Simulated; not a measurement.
# Pd3LuB, r2SCAN with spin-orbit coupling: a self-consistent calculation at fixed positions

Program: an electronic-structure code (development build), plane waves with its own PAW datasets. The cell is strained, with displaced atoms. It was generated, and needn't be a real material.

## Input

Lengths are in Å, energies in eV and positions fractional. Keys for the starting density, mixing and convergence are left out.

```yaml
crystal:
  lattice:
    - [4.283351, 0.150045, -0.05192]
    - [0.150045, 3.982551, -0.021225]
    - [-0.05192, -0.021225, 4.296631]
  atoms:
    - { symbol: Pd, position: [0.012149, 0.502519, 0.497611] }
    - { symbol: Pd, position: [0.50483, 0.00546, 0.503163] }
    - { symbol: Pd, position: [0.499465, 0.507212, 0.992964] }
    - { symbol: Lu, position: [0.005473, 0.995949, 0.000894] }
    - { symbol: B, position: [0.507662, 0.501447, 0.502243] }
kpoints:
  mp_grid: { grid: [4, 5, 4], shift: [0.0, 0.0, 0.0] }
magnetization:
  noncollinear: true
  spin_orbit: true
scf:
  occupations: { method: fermi_dirac }
hamiltonian:
  pseudopotentials: { kind: paw_fr }
  xc: r2scan
basis:
  ecutwfc: 500
```

## Result

- Free energy: -35813.8006 eV per cell, -7162.7601 eV per atom (its zero depends on the PAW datasets)
- Energy extrapolated to zero smearing: -35813.7660 eV per cell
- Valence electrons: 82
- k-points at the start of the run: 42
- Spin: spinor wavefunctions, with every site's spin moment under 0.01 μB

Electrons near each atom are the smooth valence density's integral over a sphere (radii in Å: Pd 1.40, Lu 1.40, B 1.15). The spheres may overlap, only waves up to 11 Å⁻¹ are summed, and the values aren't ionic charges.

| Atom | Electrons |
|---|---|
| Pd 1 | 17.60 |
| Pd 2 | 17.77 |
| Pd 3 | 17.61 |
| Lu 4 | 22.87 |
| B 5 | 3.38 |

Long-wave Fourier components of the smooth valence density, as its integral over the cell times exp(-iG·r), in electrons:

| h k l | d, Å | Re | Im |
|---|---|---|---|
| 0 0 1 | 4.295 | 3.80 | 0.62 |
| 1 0 0 | 4.274 | 3.77 | -1.31 |
| 0 1 0 | 3.975 | 3.84 | 0.90 |
| 1 0 -1 | 3.066 | 6.89 | 0.90 |
| 1 1 0 | 3.022 | 6.90 | 1.12 |
| 1 0 1 | 2.994 | 6.77 | -1.21 |
| 0 1 -1 | 2.930 | 6.77 | 1.38 |
| 0 1 1 | 2.904 | 6.72 | 0.93 |
| 1 -1 0 | 2.811 | 6.59 | 0.13 |
| 1 1 -1 | 2.499 | 43.6 | -2.36 |
| 1 1 1 | 2.445 | 42.7 | -1.68 |
| 1 -1 -1 | 2.362 | 41.3 | -1.21 |
| 1 -1 1 | 2.342 | 41.0 | -0.60 |
| 0 0 2 | 2.148 | 38.5 | 0.48 |

This state isn't known to be the ground state.
